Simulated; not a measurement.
# Ga4ErV2, r2SCAN: a self-consistent calculation at fixed positions

Program: an electronic-structure code (development build), plane waves with its own PAW datasets. The cell matches entry 1524857 of the Crystallography Open Database, at 0.982 times its volume per atom.

## Input

Lengths are in Å, energies in eV and positions fractional. Keys for the starting density, mixing and convergence are left out.

```yaml
crystal:
  lattice:
    - [0.0, 0.0, 5.205308]
    - [3.272575, -3.272575, 2.602654]
    - [3.272575, 3.272575, -2.602654]
  atoms:
    - { symbol: Ga, position: [0.302, 0.0, 0.604] }
    - { symbol: Ga, position: [0.302, 0.396, 0.0] }
    - { symbol: Ga, position: [0.698, 0.0, 0.396] }
    - { symbol: Ga, position: [0.698, 0.604, 0.0] }
    - { symbol: Er, position: [0.0, 0.0, 0.0] }
    - { symbol: V, position: [0.75, 0.5, 0.5] }
    - { symbol: V, position: [0.25, 0.5, 0.5] }
kpoints:
  mp_grid: { grid: [5, 4, 4], shift: [0.0, 0.0, 0.0] }
magnetization:
  spin_polarized: false
scf:
  occupations: { method: fermi_dirac }
  lower_state_search: standard
hamiltonian:
  pseudopotentials: { kind: paw }
  xc: r2scan
basis:
  ecutwfc: 500
```

## Result

- Free energy: -33094.8935 eV per cell, -4727.8419 eV per atom (its zero depends on the PAW datasets)
- Energy extrapolated to zero smearing: -33094.6480 eV per cell
- Valence electrons: 100
- k-points at the start of the run: 27
- Spin: not polarised

Electrons near each atom are the smooth valence density's integral over a sphere (radii in Å: Ga 1.40, Er 1.40, V 1.40). The spheres may overlap, only waves up to 11 Å⁻¹ are summed, and the values aren't ionic charges.

| Atom | Electrons |
|---|---|
| Ga 1 | 12.42 |
| Ga 2 | 12.42 |
| Ga 3 | 12.42 |
| Ga 4 | 12.42 |
| Er 5 | 20.12 |
| V 6 | 12.21 |
| V 7 | 12.21 |

Long-wave Fourier components of the smooth valence density, as its integral over the cell times exp(-iG·r), in electrons:

| h k l | d, Å | Re | Im |
|---|---|---|---|
| 0 0 1 | 4.628 | 1.25 | 0.00 |
| 0 1 0 | 4.628 | 1.25 | 0.00 |
| 1 0 0 | 4.074 | 3.72 | 0.00 |
| 1 0 -1 | 4.074 | 3.72 | 0.00 |
| 1 1 0 | 4.074 | 3.72 | 0.00 |
| 1 1 -1 | 4.074 | 3.72 | 0.00 |
| 0 1 1 | 3.273 | 2.74 | 0.00 |
| 0 1 -1 | 3.273 | 2.74 | 0.00 |
| 2 1 -1 | 2.603 | 32.1 | 0.00 |
| 1 0 1 | 2.551 | 21.3 | 0.00 |
| 1 0 -2 | 2.551 | 21.3 | 0.00 |
| 1 1 1 | 2.551 | 21.3 | 0.00 |
| 1 1 -2 | 2.551 | 21.3 | 0.00 |
| 1 2 0 | 2.551 | 21.3 | 0.00 |

This state isn't known to be the ground state.
